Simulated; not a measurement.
# As7K3Cu2, PBE: a self-consistent calculation at fixed positions

Program: an electronic-structure code (development build), plane waves with its own PAW datasets. The cell is a known structure type with other elements put in, at an estimated volume. It was generated, and needn't be a real material.

## Input

Lengths are in Å, energies in eV and positions fractional. Keys for the starting density, mixing and convergence are left out.

```yaml
crystal:
  lattice:
    - [0.0, 4.633823, 0.0]
    - [4.633823, 0.0, 0.0]
    - [2.316912, 2.316912, -11.439612]
  atoms:
    - { symbol: As, position: [0.1898, 0.1898, 0.6204] }
    - { symbol: As, position: [0.8102, 0.8102, 0.3796] }
    - { symbol: K, position: [0.3171, 0.3171, 0.3658] }
    - { symbol: K, position: [0.6829, 0.6829, 0.6342] }
    - { symbol: K, position: [0.5, 0.5, 0.0] }
    - { symbol: As, position: [0.0942, 0.5942, 0.8116] }
    - { symbol: As, position: [0.5942, 0.0942, 0.8116] }
    - { symbol: As, position: [0.9058, 0.4058, 0.1884] }
    - { symbol: As, position: [0.4058, 0.9058, 0.1884] }
    - { symbol: As, position: [0.0, 0.0, 0.0] }
    - { symbol: Cu, position: [0.0959, 0.0959, 0.8082] }
    - { symbol: Cu, position: [0.9041, 0.9041, 0.1918] }
kpoints:
  mp_grid: { grid: [4, 4, 2], shift: [0.0, 0.0, 0.0] }
magnetization:
  spin_polarized: false
scf:
  occupations: { method: fermi_dirac }
  lower_state_search: "off"
hamiltonian:
  pseudopotentials: { kind: paw }
  xc: pbe
basis:
  ecutwfc: 420
```

## Result

- Free energy: -51851.3320 eV per cell, -4320.9443 eV per atom (its zero depends on the PAW datasets)
- Energy extrapolated to zero smearing: -51851.2428 eV per cell
- Valence electrons: 170
- k-points at the start of the run: 14
- Spin: not polarised

Electrons near each atom are the smooth valence density's integral over a sphere (radii in Å: As 1.40, K 1.40, Cu 1.40). The spheres may overlap, only waves up to 11 Å⁻¹ are summed, and the values aren't ionic charges.

| Atom | Electrons |
|---|---|
| As 1 | 14.04 |
| As 2 | 14.04 |
| K 3 | 7.99 |
| K 4 | 7.99 |
| K 5 | 7.97 |
| As 6 | 14.01 |
| As 7 | 14.01 |
| As 8 | 14.01 |
| As 9 | 14.01 |
| As 10 | 14.21 |
| Cu 11 | 19.57 |
| Cu 12 | 19.57 |

Long-wave Fourier components of the smooth valence density, as its integral over the cell times exp(-iG·r), in electrons:

| h k l | d, Å | Re | Im |
|---|---|---|---|
| 0 0 1 | 11.440 | 25.8 | 0.00 |
| 0 0 2 | 5.720 | -43.3 | 0.00 |
| 0 1 0 | 4.542 | 36.6 | 0.00 |
| 0 1 1 | 4.542 | 36.6 | 0.00 |
| 1 0 0 | 4.542 | 36.6 | 0.00 |
| 1 0 1 | 4.542 | 36.6 | 0.00 |
| 0 1 2 | 3.960 | -11.4 | 0.00 |
| 0 1 -1 | 3.960 | -11.4 | 0.00 |
| 1 0 2 | 3.960 | -11.4 | 0.00 |
| 1 0 -1 | 3.960 | -11.4 | 0.00 |
| 0 0 3 | 3.813 | -28.0 | 0.00 |
| 1 -1 0 | 3.277 | 35.9 | 0.00 |
| 1 1 1 | 3.277 | 35.9 | 0.00 |
| 0 1 3 | 3.256 | -13.8 | 0.00 |

This state isn't known to be the ground state.
